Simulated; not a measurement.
# Sr2Zn4, a composed functional: a self-consistent calculation at fixed positions

Program: an electronic-structure code (development build), plane waves with its own PAW datasets. The cell is strained, with displaced atoms. It was generated, and needn't be a real material.

## Input

Lengths are in Å, energies in eV and positions fractional. Keys for the starting density, mixing and convergence are left out.

```yaml
crystal:
  lattice:
    - [-2.53151, 3.998245, 4.132049]
    - [4.712291, -0.071769, -0.1428]
    - [2.414448, 3.791336, -3.997341]
  atoms:
    - { symbol: Sr, position: [0.293975, 0.099879, 0.206407] }
    - { symbol: Sr, position: [0.707301, 0.929037, 0.827073] }
    - { symbol: Zn, position: [0.23015, 0.326332, 0.64793] }
    - { symbol: Zn, position: [0.900815, 0.390543, 0.208926] }
    - { symbol: Zn, position: [0.77815, 0.671057, 0.390366] }
    - { symbol: Zn, position: [0.133638, 0.672617, 0.774395] }
kpoints:
  mp_grid: { grid: [3, 5, 4], shift: [0.5, 0.5, 0.0] }
magnetization:
  spin_polarized: false
scf:
  occupations: { method: fermi_dirac }
  lower_state_search: "off"
hamiltonian:
  pseudopotentials: { kind: paw }
  xc: { exchange: r2scan, correlation: pbesol }
basis:
  ecutwfc: 500
```

## Result

- Free energy: -20446.7512 eV per cell, -3407.7919 eV per atom (its zero depends on the PAW datasets)
- Energy extrapolated to zero smearing: -20446.6908 eV per cell
- Valence electrons: 68
- k-points at the start of the run: 31
- Spin: not polarised

Electrons near each atom are the smooth valence density's integral over a sphere (radii in Å: Sr 1.40, Zn 1.40). The spheres may overlap, only waves up to 11 Å⁻¹ are summed, and the values aren't ionic charges.

| Atom | Electrons |
|---|---|
| Sr 1 | 8.05 |
| Sr 2 | 8.03 |
| Zn 3 | 11.25 |
| Zn 4 | 11.23 |
| Zn 5 | 11.19 |
| Zn 6 | 11.31 |

Long-wave Fourier components of the smooth valence density, as its integral over the cell times exp(-iG·r), in electrons:

| h k l | d, Å | Re | Im |
|---|---|---|---|
| 1 0 0 | 5.663 | 15.0 | -1.81 |
| 0 0 1 | 5.480 | -4.75 | 1.43 |
| 1 -1 -1 | 4.160 | 2.93 | 1.95 |
| 1 -1 0 | 4.079 | -0.30 | -2.01 |
| 1 0 -1 | 3.986 | -15.8 | 1.05 |
| 0 1 1 | 3.976 | -0.37 | 0.79 |
| 0 1 0 | 3.951 | -10.7 | 1.40 |
| 1 0 1 | 3.892 | 15.4 | -1.29 |
| 2 -1 -1 | 2.953 | -14.0 | -2.07 |
| 2 -1 0 | 2.904 | -11.0 | -1.17 |
| 1 -1 -2 | 2.862 | 7.62 | -1.13 |
| 2 0 0 | 2.832 | -21.3 | 0.51 |
| 1 -1 1 | 2.784 | -23.4 | 2.47 |
| 0 1 2 | 2.784 | -17.0 | 5.22 |

This state isn't known to be the ground state.
